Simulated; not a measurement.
# COH2, PBE: a self-consistent calculation at fixed positions

Program: an electronic-structure code (development build), plane waves with its own PAW datasets. The system is an isolated atom, molecule or cluster in a periodic box.

## Input

Lengths are in Å, energies in eV and positions fractional. Keys for the starting density, mixing and convergence are left out.

```yaml
crystal:
  lattice:
    - [8.464869, 0.0, 0.0]
    - [0.0, 9.802895, 0.0]
    - [0.0, 0.0, 10.014807]
  atoms:
    - { symbol: C, position: [0.489653725, 0.482357366, 0.515744408] }
    - { symbol: O, position: [0.479799111, 0.443435412, 0.403074838] }
    - { symbol: H, position: [0.476878817, 0.411788224, 0.596925162] }
    - { symbol: H, position: [0.523121183, 0.588211776, 0.541092994] }
kpoints:
  mp_grid: { grid: [1, 1, 1], shift: [0.0, 0.0, 0.0] }
magnetization:
  spin_polarized: false
scf:
  occupations: { method: fermi_dirac }
  lower_state_search: "off"
hamiltonian:
  pseudopotentials: { kind: paw }
  xc: pbe
basis:
  ecutwfc: 420
```

## Result

- Free energy: -848.8336 eV per cell, -212.2084 eV per atom (its zero depends on the PAW datasets)
- Energy extrapolated to zero smearing: -848.8336 eV per cell
- Valence electrons: 12
- k-points at the start of the run: 1
- Spin: not polarised

Electrons near each atom are the smooth valence density's integral over a sphere (radii in Å: C 1.06, O 0.95, H 0.66). The spheres may overlap, only waves up to 11 Å⁻¹ are summed, and the values aren't ionic charges.

| Atom | Electrons |
|---|---|
| C 1 | 5.15 |
| O 2 | 5.94 |
| H 3 | 0.91 |
| H 4 | 0.87 |

Long-wave Fourier components of the smooth valence density, as its integral over the cell times exp(-iG·r), in electrons:

| h k l | d, Å | Re | Im |
|---|---|---|---|
| 0 0 1 | 10.015 | -10.2 | -2.39 |
| 0 1 0 | 9.803 | -10.8 | -2.51 |
| 1 0 0 | 8.465 | -11.3 | -0.99 |
| 0 1 1 | 7.005 | 8.22 | 4.18 |
| 0 1 -1 | 7.005 | 10.2 | -0.21 |
| 1 0 1 | 6.465 | 9.23 | 3.07 |
| 1 0 -1 | 6.465 | 9.96 | -1.46 |
| 1 1 0 | 6.407 | 9.77 | 3.27 |
| 1 -1 0 | 6.407 | 10.6 | -1.47 |
| 1 1 1 | 5.397 | -7.06 | -4.60 |
| 1 1 -1 | 5.397 | -9.61 | -0.61 |
| 1 -1 1 | 5.397 | -9.65 | -1.04 |
| 1 -1 -1 | 5.397 | -8.41 | 3.32 |
| 0 0 2 | 5.007 | 5.88 | 3.37 |

This state isn't known to be the ground state.
